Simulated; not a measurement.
# Zr2Pd6Si6, a composed functional: a self-consistent calculation at fixed positions

Program: an electronic-structure code (development build), plane waves with its own PAW datasets. The cell is strained, with displaced atoms. It was generated, and needn't be a real material.

## Input

Lengths are in Å, energies in eV and positions fractional. Keys for the starting density, mixing and convergence are left out.

```yaml
crystal:
  lattice:
    - [3.964267, -0.031174, 0.006037]
    - [2.045708, -7.776238, 0.12736]
    - [-0.011145, 0.112564, -6.823735]
  atoms:
    - { symbol: Zr, position: [0.06109, 0.951748, 0.74852] }
    - { symbol: Zr, position: [0.015748, 0.026847, 0.29709] }
    - { symbol: Pd, position: [0.150892, 0.654998, 0.45898] }
    - { symbol: Pd, position: [0.809269, 0.306542, 0.925712] }
    - { symbol: Pd, position: [0.761855, 0.363248, 0.49787] }
    - { symbol: Pd, position: [0.130549, 0.669774, 0.078604] }
    - { symbol: Pd, position: [0.644201, 0.658435, 0.731455] }
    - { symbol: Pd, position: [0.329916, 0.34359, 0.292456] }
    - { symbol: Si, position: [0.427072, 0.148079, 0.952893] }
    - { symbol: Si, position: [0.57203, 0.839556, 0.455277] }
    - { symbol: Si, position: [0.616067, 0.821551, 0.997499] }
    - { symbol: Si, position: [0.395071, 0.134621, 0.558753] }
    - { symbol: Si, position: [0.284774, 0.435682, 0.740175] }
    - { symbol: Si, position: [0.762406, 0.468773, 0.243796] }
kpoints:
  mp_grid: { grid: [5, 3, 3], shift: [0.5, 0.5, 0.0] }
magnetization:
  spin_polarized: false
scf:
  occupations: { method: cold, width: 0.144 }
  lower_state_search: "off"
hamiltonian:
  pseudopotentials: { kind: paw }
  xc: { exchange: r2scan, correlation: pbe }
basis:
  ecutwfc: 500
```

## Result

- Free energy: -54138.5971 eV per cell, -3867.0426 eV per atom (its zero depends on the PAW datasets)
- Energy extrapolated to zero smearing: -54138.5970 eV per cell
- Valence electrons: 156
- k-points at the start of the run: 23
- Spin: not polarised

Electrons near each atom are the smooth valence density's integral over a sphere (radii in Å: Zr 1.40, Pd 1.40, Si 1.40). The spheres may overlap, only waves up to 11 Å⁻¹ are summed, and the values aren't ionic charges.

| Atom | Electrons |
|---|---|
| Zr 1 | 10.13 |
| Zr 2 | 10.05 |
| Pd 3 | 17.67 |
| Pd 4 | 17.68 |
| Pd 5 | 18.19 |
| Pd 6 | 17.55 |
| Pd 7 | 17.74 |
| Pd 8 | 18.08 |
| Si 9 | 3.74 |
| Si 10 | 3.86 |
| Si 11 | 4.00 |
| Si 12 | 3.79 |
| Si 13 | 3.54 |
| Si 14 | 4.76 |

Long-wave Fourier components of the smooth valence density, as its integral over the cell times exp(-iG·r), in electrons:

| h k l | d, Å | Re | Im |
|---|---|---|---|
| 0 1 0 | 7.757 | -31.0 | 0.41 |
| 0 0 1 | 6.821 | -12.4 | -2.68 |
| 0 1 -1 | 5.207 | 18.3 | -3.70 |
| 0 1 1 | 5.042 | -3.75 | 5.06 |
| 0 2 0 | 3.878 | -22.0 | 1.69 |
| 1 1 0 | 3.855 | 26.1 | 3.13 |
| 1 0 0 | 3.826 | 16.4 | 0.49 |
| 0 2 -1 | 3.420 | -15.2 | -3.28 |
| 0 0 2 | 3.410 | 4.99 | 14.0 |
| 1 1 -1 | 3.372 | -32.0 | -2.25 |
| 1 0 1 | 3.344 | -23.2 | -4.39 |
| 1 1 1 | 3.341 | 29.5 | 2.23 |
| 1 0 -1 | 3.329 | 31.5 | 9.22 |
| 0 2 1 | 3.325 | -2.63 | -5.67 |

This state isn't known to be the ground state.
